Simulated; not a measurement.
# Te4Au2Lu2, PBE with spin-orbit coupling: a self-consistent calculation at fixed positions

Program: an electronic-structure code (development build), plane waves with its own PAW datasets. The cell is a known structure type with other elements put in, then strained and with its atoms displaced. It was generated, and needn't be a real material.

## Input

Lengths are in Å, energies in eV and positions fractional. Keys for the starting density, mixing and convergence are left out.

```yaml
crystal:
  lattice:
    - [4.136086, -0.197135, -0.019615]
    - [2.359014, -5.86977, 0.037912]
    - [0.042806, 0.070556, -8.580502]
  atoms:
    - { symbol: Te, position: [0.625463, 0.788381, 0.938198] }
    - { symbol: Te, position: [0.375232, 0.239488, 0.464925] }
    - { symbol: Te, position: [0.356018, 0.224572, 0.048136] }
    - { symbol: Te, position: [0.600463, 0.777952, 0.571253] }
    - { symbol: Au, position: [0.113027, 0.832872, 0.73748] }
    - { symbol: Au, position: [0.897551, 0.1904, 0.254942] }
    - { symbol: Lu, position: [0.850232, 0.30295, 0.740007] }
    - { symbol: Lu, position: [0.130685, 0.66738, 0.256924] }
kpoints:
  mp_grid: { grid: [5, 3, 2], shift: [0.5, 0.5, 0.0] }
magnetization:
  noncollinear: true
  spin_orbit: true
scf:
  occupations: { method: gaussian, width: 0.0176 }
hamiltonian:
  pseudopotentials: { kind: paw_fr }
  xc: pbe
basis:
  ecutwfc: 420
```

## Result

- Free energy: -83803.0270 eV per cell, -10475.3784 eV per atom (its zero depends on the PAW datasets)
- Energy extrapolated to zero smearing: -83803.0267 eV per cell
- Valence electrons: 152
- k-points at the start of the run: 16
- Spin: spinor wavefunctions, with every site's spin moment under 0.01 μB

Electrons near each atom are the smooth valence density's integral over a sphere (radii in Å: Te 1.40, Au 1.40, Lu 1.40). The spheres may overlap, only waves up to 11 Å⁻¹ are summed, and the values aren't ionic charges.

| Atom | Electrons |
|---|---|
| Te 1 | 14.24 |
| Te 2 | 14.25 |
| Te 3 | 14.24 |
| Te 4 | 14.40 |
| Au 5 | 18.23 |
| Au 6 | 17.94 |
| Lu 7 | 22.80 |
| Lu 8 | 22.70 |

Long-wave Fourier components of the smooth valence density, as its integral over the cell times exp(-iG·r), in electrons:

| h k l | d, Å | Re | Im |
|---|---|---|---|
| 0 0 1 | 8.579 | -4.42 | 4.27 |
| 0 1 0 | 5.750 | 4.71 | -3.20 |
| 0 1 -1 | 4.815 | 8.48 | -6.48 |
| 0 1 1 | 4.739 | -4.37 | 7.24 |
| 0 0 2 | 4.290 | -32.7 | -4.87 |
| 1 1 0 | 4.006 | 5.74 | -0.88 |
| 1 0 0 | 3.764 | 14.4 | -1.36 |
| 1 1 1 | 3.636 | 25.5 | 3.75 |
| 1 1 -1 | 3.623 | -35.3 | -4.37 |
| 0 1 -2 | 3.467 | 10.3 | -0.86 |
| 1 0 1 | 3.467 | -22.1 | -4.43 |
| 1 0 -1 | 3.427 | 21.1 | 5.89 |
| 0 1 2 | 3.410 | 7.10 | -3.00 |
| 1 2 0 | 2.955 | -15.9 | -8.82 |

This state isn't known to be the ground state.
